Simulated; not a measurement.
# Ag2Sn2Dy2, r2SCAN: a self-consistent calculation at fixed positions

Program: an electronic-structure code (development build), plane waves with its own PAW datasets. The cell is strained, with displaced atoms. It was generated, and needn't be a real material.

## Input

Lengths are in Å, energies in eV and positions fractional. Keys for the starting density, mixing and convergence are left out.

```yaml
crystal:
  lattice:
    - [4.729139, -0.000374, 0.003649]
    - [-2.364894, 4.062073, 0.013837]
    - [0.005722, 0.02836, 7.355233]
  atoms:
    - { symbol: Ag, position: [0.657815, 0.326027, 0.303077] }
    - { symbol: Ag, position: [0.346117, 0.664489, 0.810918] }
    - { symbol: Sn, position: [0.687123, 0.34744, 0.720172] }
    - { symbol: Sn, position: [0.357774, 0.696788, 0.207861] }
    - { symbol: Dy, position: [0.996069, 0.002414, 0.963276] }
    - { symbol: Dy, position: [0.004714, 0.009302, 0.507903] }
kpoints:
  mp_grid: { grid: [5, 5, 3], shift: [0.5, 0.5, 0.5] }
magnetization:
  spin_polarized: false
scf:
  occupations: { method: fermi_dirac }
  lower_state_search: standard
hamiltonian:
  pseudopotentials: { kind: paw }
  xc: r2scan
basis:
  ecutwfc: 500
```

## Result

- Free energy: -48515.4575 eV per cell, -8085.9096 eV per atom (its zero depends on the PAW datasets)
- Energy extrapolated to zero smearing: -48515.1444 eV per cell
- Valence electrons: 106
- k-points at the start of the run: 38
- Spin: not polarised

Electrons near each atom are the smooth valence density's integral over a sphere (radii in Å: Ag 1.40, Sn 1.40, Dy 1.40). The spheres may overlap, only waves up to 11 Å⁻¹ are summed, and the values aren't ionic charges.

| Atom | Electrons |
|---|---|
| Ag 1 | 18.18 |
| Ag 2 | 18.27 |
| Sn 3 | 12.46 |
| Sn 4 | 12.37 |
| Dy 5 | 17.86 |
| Dy 6 | 17.80 |

Long-wave Fourier components of the smooth valence density, as the integral over the cell of the density times exp(-iG·r), in electrons:

| h k l | d, Å | Re | Im |
|---|---|---|---|
| 0 0 1 | 7.355 | 1.31 | 4.95 |
| 1 -1 0 | 4.087 | 5.54 | 1.63 |
| 1 0 0 | 4.087 | 2.97 | 1.64 |
| 0 1 0 | 4.062 | 6.22 | -0.28 |
| 0 0 2 | 3.678 | -11.7 | 15.5 |
| 1 0 1 | 3.580 | 4.62 | -5.11 |
| 1 -1 -1 | 3.577 | 7.57 | 7.65 |
| 1 -1 1 | 3.569 | -8.85 | 17.5 |
| 0 1 1 | 3.567 | -7.61 | 14.1 |
| 1 0 -1 | 3.564 | -7.98 | -16.9 |
| 0 1 -1 | 3.544 | 6.21 | 12.0 |
| 1 0 2 | 2.741 | 38.9 | -3.33 |
| 1 -1 -2 | 2.737 | 37.8 | 0.90 |
| 0 1 2 | 2.737 | 37.7 | -0.89 |

This state isn't known to be the ground state. Spin polarisation was switched off, and a magnetic state may lie much lower.
